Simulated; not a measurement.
# RhP, r2SCAN: a self-consistent calculation at fixed positions

Program: an electronic-structure code (development build), plane waves with its own PAW datasets. The system is an isolated atom, molecule or cluster in a periodic box.

## Input

Lengths are in Å, energies in eV and positions fractional. Keys for the starting density, mixing and convergence are left out.

```yaml
crystal:
  lattice:
    - [10.040645, 0.0, 0.0]
    - [0.0, 10.0026, 0.0]
    - [0.0, 0.0, 10.521802]
  atoms:
    - { symbol: Rh, position: [0.359429379, 0.628748126, 0.368783858], spin: 3.0 }
    - { symbol: P, position: [0.640570621, 0.371251874, 0.631216142], spin: 3.0 }
kpoints:
  mp_grid: { grid: [1, 1, 1], shift: [0.0, 0.0, 0.0] }
magnetization:
  spin_polarized: true
scf:
  occupations: { method: gaussian, width: 0.0193 }
hamiltonian:
  pseudopotentials: { kind: paw }
  xc: r2scan
basis:
  ecutwfc: 500
```

## Result

- Free energy: -7165.6207 eV per cell, -3582.8103 eV per atom (its zero depends on the PAW datasets)
- Energy extrapolated to zero smearing: -7165.6207 eV per cell
- Valence electrons: 22
- k-points at the start of the run: 1
- Spin: collinear
- Total spin moment of the cell: about 6.0 μB

Electrons near each atom are the smooth valence density's integral over a sphere (radii in Å: Rh 1.40, P 1.39). The spheres may overlap, only waves up to 11 Å⁻¹ are summed, and the values aren't ionic charges. The spin moments are the program's own, from other spheres that don't overlap.

| Atom | Electrons | Spin moment, μB |
|---|---|---|
| Rh 1 | 15.59 | 2.76 |
| P 2 | 3.73 | 2.82 |

Long-wave Fourier components of the smooth valence density, as its integral over the cell times exp(-iG·r), in electrons:

| h k l | d, Å | Re | Im |
|---|---|---|---|
| 0 0 1 | 10.522 | -14.1 | -8.59 |
| 1 0 0 | 10.041 | -13.1 | -9.02 |
| 0 1 0 | 10.003 | -14.3 | 8.44 |
| 1 0 1 | 7.264 | -2.69 | 11.3 |
| 1 0 -1 | 7.264 | 19.6 | 0.67 |
| 0 1 1 | 7.250 | 19.6 | 0.18 |
| 0 1 -1 | 7.250 | -1.23 | -11.4 |
| 1 1 0 | 7.086 | 19.5 | 0.84 |
| 1 -1 0 | 7.086 | -2.37 | 11.3 |
| 1 1 1 | 5.878 | -11.5 | -8.67 |
| 1 1 -1 | 5.878 | -13.6 | 7.55 |
| 1 -1 1 | 5.878 | 15.1 | -6.48 |
| 1 -1 -1 | 5.878 | -12.0 | -8.45 |
| 0 0 2 | 5.261 | -1.40 | 10.9 |

A later search on this cell and these settings reached a state 18 meV per atom lower, so the state above isn't the ground state.
